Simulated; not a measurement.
# Ti4Se8, LDA: a self-consistent calculation at fixed positions

Program: an electronic-structure code (development build), plane waves with its own PAW datasets. The cell is a slab in vacuum. It was generated, and needn't be a real material.

## Input

Lengths are in Å, energies in eV and positions fractional. Keys for the starting density, mixing and convergence are left out.

```yaml
crystal:
  lattice:
    - [5.360731, 0.0, 0.0]
    - [1.439659, -5.397316, 0.0]
    - [0.0, 0.0, 24.4536258]
  atoms:
    - { symbol: Ti, position: [0.022518, 0.07763, 0.34759672], spin: 1.0 }
    - { symbol: Ti, position: [0.461028, 0.440864, 0.51759096], spin: 1.0 }
    - { symbol: Ti, position: [0.832242, 0.840006, 0.48306407], spin: 1.0 }
    - { symbol: Ti, position: [0.201035, 0.219699, 0.65240329], spin: 1.0 }
    - { symbol: Se, position: [0.993494, 0.277239, 0.46895533] }
    - { symbol: Se, position: [0.365998, 0.698702, 0.63822092] }
    - { symbol: Se, position: [0.502018, 0.144465, 0.40566551] }
    - { symbol: Se, position: [0.877611, 0.555861, 0.58548359] }
    - { symbol: Se, position: [0.947603, 0.568033, 0.3596316] }
    - { symbol: Se, position: [0.319312, 0.945022, 0.54394876] }
    - { symbol: Se, position: [0.397423, 0.721054, 0.42696958] }
    - { symbol: Se, position: [0.815058, 0.073554, 0.59220961] }
kpoints:
  mp_grid: { grid: [4, 4, 1], shift: [0.5, 0.5, 0.0] }
magnetization:
  spin_polarized: true
scf:
  occupations: { method: fermi_dirac }
hamiltonian:
  pseudopotentials: { kind: paw }
  xc: lda
efield:
  axis: 3
  dipole_correction: true
basis:
  ecutwfc: 420
```

## Result

- Free energy: -52866.1066 eV per cell, -4405.5089 eV per atom (its zero depends on the PAW datasets)
- Energy extrapolated to zero smearing: -52865.8596 eV per cell
- Valence electrons: 176
- k-points at the start of the run: 8
- Spin: collinear
- Total spin moment of the cell: about 3.3 μB

Electrons near each atom are the smooth valence density's integral over a sphere (radii in Å: Ti 1.40, Se 1.40). The spheres may overlap, only waves up to 11 Å⁻¹ are summed, and the values aren't ionic charges. The spin moments are the program's own, from other spheres that don't overlap.

| Atom | Electrons | Spin moment, μB |
|---|---|---|
| Ti 1 | 10.44 | 1.23 |
| Ti 2 | 10.52 | 0.29 |
| Ti 3 | 10.49 | 0.28 |
| Ti 4 | 10.49 | 1.22 |
| Se 5 | 14.87 | -0.04 |
| Se 6 | 14.87 | -0.07 |
| Se 7 | 14.86 | -0.05 |
| Se 8 | 14.87 | -0.05 |
| Se 9 | 14.85 | -0.10 |
| Se 10 | 14.91 | -0.02 |
| Se 11 | 14.89 | -0.04 |
| Se 12 | 14.87 | -0.06 |

Long-wave Fourier components of the smooth valence density, as its integral over the cell times exp(-iG·r), in electrons:

| h k l | d, Å | Re | Im |
|---|---|---|---|
| 0 0 1 | 24.454 | -143 | 2.07 |
| 0 0 2 | 12.227 | 65.8 | -3.56 |
| 0 0 3 | 8.151 | 7.23 | 3.80 |
| 0 0 4 | 6.113 | -39.5 | -2.29 |
| 0 1 0 | 5.397 | 5.42 | 1.99 |
| 0 1 1 | 5.271 | -8.84 | -1.90 |
| 0 1 -1 | 5.271 | -2.09 | -1.90 |
| 1 0 0 | 5.180 | 10.3 | -7.98 |
| 1 0 1 | 5.067 | 2.30 | -3.99 |
| 1 0 -1 | 5.067 | -11.7 | 11.4 |
| 0 1 2 | 4.938 | 10.9 | 0.60 |
| 0 1 -2 | 4.938 | -0.20 | 1.62 |
| 0 0 5 | 4.891 | 29.0 | -0.80 |
| 1 0 2 | 4.769 | -11.1 | 8.85 |

This state isn't known to be the ground state.
